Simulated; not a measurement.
# AgHg2Ti, PBE: a self-consistent calculation at fixed positions

Program: an electronic-structure code (development build), plane waves with its own PAW datasets. The cell is strained, with displaced atoms. It was generated, and needn't be a real material.

## Input

Lengths are in Å, energies in eV and positions fractional. Keys for the starting density, mixing and convergence are left out.

```yaml
crystal:
  lattice:
    - [4.060096, -0.015035, 0.036594]
    - [-0.015035, 4.008962, 0.005385]
    - [0.035801, 0.005268, 3.919797]
  atoms:
    - { symbol: Ag, position: [0.984888, 0.009485, 0.036826] }
    - { symbol: Hg, position: [0.985486, 0.513866, 0.517909] }
    - { symbol: Hg, position: [0.524831, 0.971726, 0.523905] }
    - { symbol: Ti, position: [0.516542, 0.497281, 0.950561] }
kpoints:
  mp_grid: { grid: [5, 5, 5], shift: [0.5, 0.5, 0.0] }
magnetization:
  spin_polarized: false
scf:
  occupations: { method: fermi_dirac }
  lower_state_search: "off"
hamiltonian:
  pseudopotentials: { kind: paw }
  xc: pbe
basis:
  ecutwfc: 420
```

## Result

- Free energy: -37714.7488 eV per cell, -9428.6872 eV per atom (its zero depends on the PAW datasets)
- Energy extrapolated to zero smearing: -37714.6835 eV per cell
- Valence electrons: 71
- k-points at the start of the run: 63
- Spin: not polarised

Electrons near each atom are the smooth valence density's integral over a sphere (radii in Å: Ag 1.40, Hg 1.40, Ti 1.40). The spheres may overlap, only waves up to 11 Å⁻¹ are summed, and the values aren't ionic charges.

| Atom | Electrons |
|---|---|
| Ag 1 | 18.41 |
| Hg 2 | 19.02 |
| Hg 3 | 19.03 |
| Ti 4 | 11.10 |

Long-wave Fourier components of the smooth valence density, as its integral over the cell times exp(-iG·r), in electrons:

| h k l | d, Å | Re | Im |
|---|---|---|---|
| 1 0 0 | 4.059 | 6.19 | 6.12 |
| 0 1 0 | 4.009 | 5.86 | 2.95 |
| 0 0 1 | 3.919 | -6.95 | 3.25 |
| 1 -1 0 | 2.863 | -4.13 | 2.83 |
| 1 0 1 | 2.846 | 4.65 | -6.42 |
| 1 1 0 | 2.842 | -4.77 | -0.51 |
| 0 1 1 | 2.806 | 4.76 | -8.34 |
| 0 1 -1 | 2.799 | 5.86 | 0.58 |
| 1 0 -1 | 2.794 | 5.31 | 4.21 |
| 1 -1 1 | 2.324 | 33.6 | -3.51 |
| 1 1 1 | 2.317 | 34.3 | -2.93 |
| 1 -1 -1 | 2.300 | 32.6 | 2.35 |
| 1 1 -1 | 2.285 | 33.1 | 3.12 |
| 2 0 0 | 2.030 | 28.5 | -0.40 |

This state isn't known to be the ground state.
